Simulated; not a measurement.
# SnLi2Au, HSE06 with spin-orbit coupling: a self-consistent calculation at fixed positions

Program: an electronic-structure code (development build), plane waves with its own PAW datasets. The cell is strained, with displaced atoms. It was generated, and needn't be a real material.

## Input

Lengths are in Å, energies in eV and positions fractional. Keys for the starting density, mixing and convergence are left out.

```yaml
crystal:
  lattice:
    - [0.01254, 3.213155, 3.169055]
    - [3.239, -0.000588, 3.182183]
    - [3.25799, 3.245274, -0.019579]
  atoms:
    - { symbol: Sn, position: [0.883795, 0.026197, 0.015056] }
    - { symbol: Li, position: [0.516007, 0.500889, 0.413226] }
    - { symbol: Li, position: [0.287473, 0.294585, 0.23052] }
    - { symbol: Au, position: [0.80617, 0.781338, 0.735996] }
kpoints:
  mp_grid: { grid: [3, 3, 3], shift: [0, 0, 0] }
magnetization:
  noncollinear: true
  spin_orbit: true
scf:
  occupations: { method: fermi_dirac }
hamiltonian:
  pseudopotentials: { kind: paw_fr }
  xc: hse06
basis:
  ecutwfc: 420
```

## Result

The hybrid ran on the mesh above. Its free energy and density were then corrected to a 5×5×5 mesh, by adding the change that a PBE run showed between the two meshes.

- Free energy: -19601.7826 eV per cell, -4900.4457 eV per atom (its zero depends on the PAW datasets)
- Valence electrons: 39
- k-points at the start of the run: 14
- Spin: spinor wavefunctions, with every site's spin moment under 0.01 μB

Electrons near each atom are the smooth valence density's integral over a sphere (radii in Å: Sn 1.40, Li 1.40, Au 1.40). The spheres may overlap, only waves up to 11 Å⁻¹ are summed, and the values aren't ionic charges.

| Atom | Electrons |
|---|---|
| Sn 1 | 12.60 |
| Li 2 | 2.89 |
| Li 3 | 2.98 |
| Au 4 | 18.11 |

Long-wave Fourier components of the smooth valence density, as the integral over the cell of the density times exp(-iG·r), in electrons:

| h k l | d, Å | Re | Im |
|---|---|---|---|
| 0 0 1 | 3.744 | 6.87 | 9.68 |
| 0 1 0 | 3.715 | 9.49 | 9.92 |
| 1 1 1 | 3.713 | 1.29 | -6.94 |
| 1 0 0 | 3.695 | 9.27 | 17.4 |
| 0 1 1 | 3.242 | -4.29 | 0.44 |
| 1 0 1 | 3.229 | -5.20 | 9.51 |
| 1 1 0 | 3.185 | -2.99 | 11.8 |
| 1 1 2 | 2.299 | 16.2 | -0.05 |
| 0 1 -1 | 2.279 | 17.1 | -4.28 |
| 1 -1 0 | 2.277 | 15.3 | 3.37 |
| 1 0 -1 | 2.274 | 14.5 | -0.62 |
| 1 2 1 | 2.270 | 15.1 | -3.73 |
| 2 1 1 | 2.256 | 10.7 | -0.88 |
| 0 1 2 | 1.959 | 3.91 | -8.33 |

This state isn't known to be the ground state.
